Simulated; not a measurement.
# Na2TeC2, PBEsol: a self-consistent calculation at fixed positions

Program: an electronic-structure code (development build), plane waves with its own PAW datasets. The cell is strained, with displaced atoms. It was generated, and needn't be a real material.

## Input

Lengths are in Å, energies in eV and positions fractional. Keys for the starting density, mixing and convergence are left out.

```yaml
crystal:
  lattice:
    - [-3.012757, 2.965704, 2.978366]
    - [3.010362, -3.05276, 3.063008]
    - [2.973217, 3.01322, -3.065403]
  atoms:
    - { symbol: Na, position: [0.735755, 0.260986, 0.527023] }
    - { symbol: Na, position: [0.257893, 0.772531, 0.52303] }
    - { symbol: Te, position: [0.513867, 0.526517, 0.047306] }
    - { symbol: C, position: [0.892421, 0.901595, 0.035829] }
    - { symbol: C, position: [0.110369, 0.085544, 0.01023] }
kpoints:
  mp_grid: { grid: [4, 4, 4], shift: [0.0, 0.5, 0.0] }
magnetization:
  spin_polarized: false
scf:
  occupations: { method: fermi_dirac, width: 0.0569 }
  lower_state_search: "off"
hamiltonian:
  pseudopotentials: { kind: paw }
  xc: pbesol
basis:
  ecutwfc: 420
```

## Result

- Free energy: -10344.7291 eV per cell, -2068.9458 eV per atom (its zero depends on the PAW datasets)
- Energy extrapolated to zero smearing: -10344.7291 eV per cell
- Valence electrons: 42
- k-points at the start of the run: 32
- Spin: not polarised

Electrons near each atom are the smooth valence density's integral over a sphere (radii in Å: Na 1.40, Te 1.40, C 1.06). The spheres may overlap, only waves up to 11 Å⁻¹ are summed, and the values aren't ionic charges.

| Atom | Electrons |
|---|---|
| Na 1 | 8.17 |
| Na 2 | 8.17 |
| Te 3 | 14.10 |
| C 4 | 4.05 |
| C 5 | 4.02 |

Long-wave Fourier components of the smooth valence density, as its integral over the cell times exp(-iG·r), in electrons:

| h k l | d, Å | Re | Im |
|---|---|---|---|
| 0 1 -1 | 4.311 | -7.84 | -0.72 |
| 1 -1 0 | 4.257 | 3.38 | -1.24 |
| 1 0 -1 | 4.253 | -6.09 | -1.70 |
| 0 1 0 | 4.248 | -6.09 | 2.12 |
| 0 0 1 | 4.201 | 2.83 | -2.04 |
| 1 0 0 | 4.188 | -8.10 | 0.95 |
| 1 1 -1 | 3.020 | -2.44 | -0.33 |
| 1 -1 -1 | 2.992 | 25.7 | 7.48 |
| 1 -1 1 | 2.988 | 26.7 | -3.29 |
| 0 2 -1 | 2.486 | 21.2 | -0.67 |
| 1 -2 1 | 2.479 | -4.51 | -0.31 |
| 1 1 -2 | 2.477 | 19.7 | 5.55 |
| 1 -2 0 | 2.468 | -4.29 | -2.13 |
| 0 1 -2 | 2.458 | -3.72 | -2.16 |

This state isn't known to be the ground state.
